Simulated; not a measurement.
# Cr4S8Li4, r2SCAN: a self-consistent calculation at fixed positions

Program: an electronic-structure code (development build), plane waves with its own PAW datasets. The cell is a slab in vacuum. It was generated, and needn't be a real material.

## Input

Lengths are in Å, energies in eV and positions fractional. Keys for the starting density, mixing and convergence are left out.

```yaml
crystal:
  lattice:
    - [5.932284, 0.0, 0.0]
    - [-0.062, -3.422189, 0.0]
    - [0.0, 0.0, 23.954971]
  atoms:
    - { symbol: Cr, position: [0.998409, 0.053484, 0.012813] }
    - { symbol: Cr, position: [0.008164, 0.629627, 0.138589] }
    - { symbol: Cr, position: [0.047702, 0.080361, 0.272343] }
    - { symbol: Cr, position: [0.055251, 0.661596, 0.38363] }
    - { symbol: S, position: [0.183317, 0.550605, 0.070767] }
    - { symbol: S, position: [0.248924, 0.146348, 0.181761] }
    - { symbol: S, position: [0.29294, 0.669329, 0.302854] }
    - { symbol: S, position: [0.294724, 0.139979, 0.422739] }
    - { symbol: S, position: [0.817874, 0.097918, 0.099274] }
    - { symbol: S, position: [0.77431, 0.667073, 0.23349] }
    - { symbol: S, position: [0.828797, 0.16145, 0.3404] }
    - { symbol: S, position: [0.847466, 0.604491, 0.459286] }
    - { symbol: Li, position: [0.518866, 0.122455, 0.033898] }
    - { symbol: Li, position: [0.481049, 0.624935, 0.149378] }
    - { symbol: Li, position: [0.594273, 0.06414, 0.265079] }
    - { symbol: Li, position: [0.552204, 0.712008, 0.381094] }
kpoints:
  mp_grid: { grid: [3, 5, 1], shift: [0.5, 0.0, 0.0] }
magnetization:
  spin_polarized: false
scf:
  occupations: { method: fermi_dirac }
  lower_state_search: "off"
hamiltonian:
  pseudopotentials: { kind: paw }
  xc: r2scan
basis:
  ecutwfc: 500
```

## Result

- Free energy: -21601.7099 eV per cell, -1350.1069 eV per atom (its zero depends on the PAW datasets)
- Energy extrapolated to zero smearing: -21601.3869 eV per cell
- Valence electrons: 116
- k-points at the start of the run: 8
- Spin: not polarised

Electrons near each atom are the smooth valence density's integral over a sphere (radii in Å: Cr 1.40, S 1.32, Li 1.40). The spheres may overlap, only waves up to 11 Å⁻¹ are summed, and the values aren't ionic charges.

| Atom | Electrons |
|---|---|
| Cr 1 | 13.08 |
| Cr 2 | 14.12 |
| Cr 3 | 13.80 |
| Cr 4 | 13.62 |
| S 5 | 5.78 |
| S 6 | 5.47 |
| S 7 | 5.53 |
| S 8 | 5.27 |
| S 9 | 5.62 |
| S 10 | 5.51 |
| S 11 | 5.63 |
| S 12 | 5.12 |
| Li 13 | 2.59 |
| Li 14 | 2.93 |
| Li 15 | 3.71 |
| Li 16 | 2.98 |

Long-wave Fourier components of the smooth valence density, as the integral over the cell of the density times exp(-iG·r), in electrons:

| h k l | d, Å | Re | Im |
|---|---|---|---|
| 0 0 1 | 23.955 | 9.76 | -74.9 |
| 0 0 2 | 11.977 | -3.93 | 1.93 |
| 0 0 3 | 7.985 | 14.4 | -21.0 |
| 0 0 4 | 5.989 | -4.41 | -5.42 |
| 1 0 0 | 5.931 | 46.0 | -7.33 |
| 1 0 1 | 5.757 | 3.21 | -26.7 |
| 1 0 -1 | 5.757 | 15.3 | 27.5 |
| 1 0 2 | 5.315 | 5.45 | 1.25 |
| 1 0 -2 | 5.315 | 0.90 | 2.84 |
| 0 0 5 | 4.791 | 6.40 | -4.93 |
| 1 0 3 | 4.761 | 6.88 | -12.5 |
| 1 0 -3 | 4.761 | 12.7 | 6.98 |
| 1 0 4 | 4.214 | -0.64 | 0.00 |
| 1 0 -4 | 4.214 | -2.02 | 8.78 |

This state isn't known to be the ground state. Spin polarisation was switched off, and a magnetic state may lie much lower.
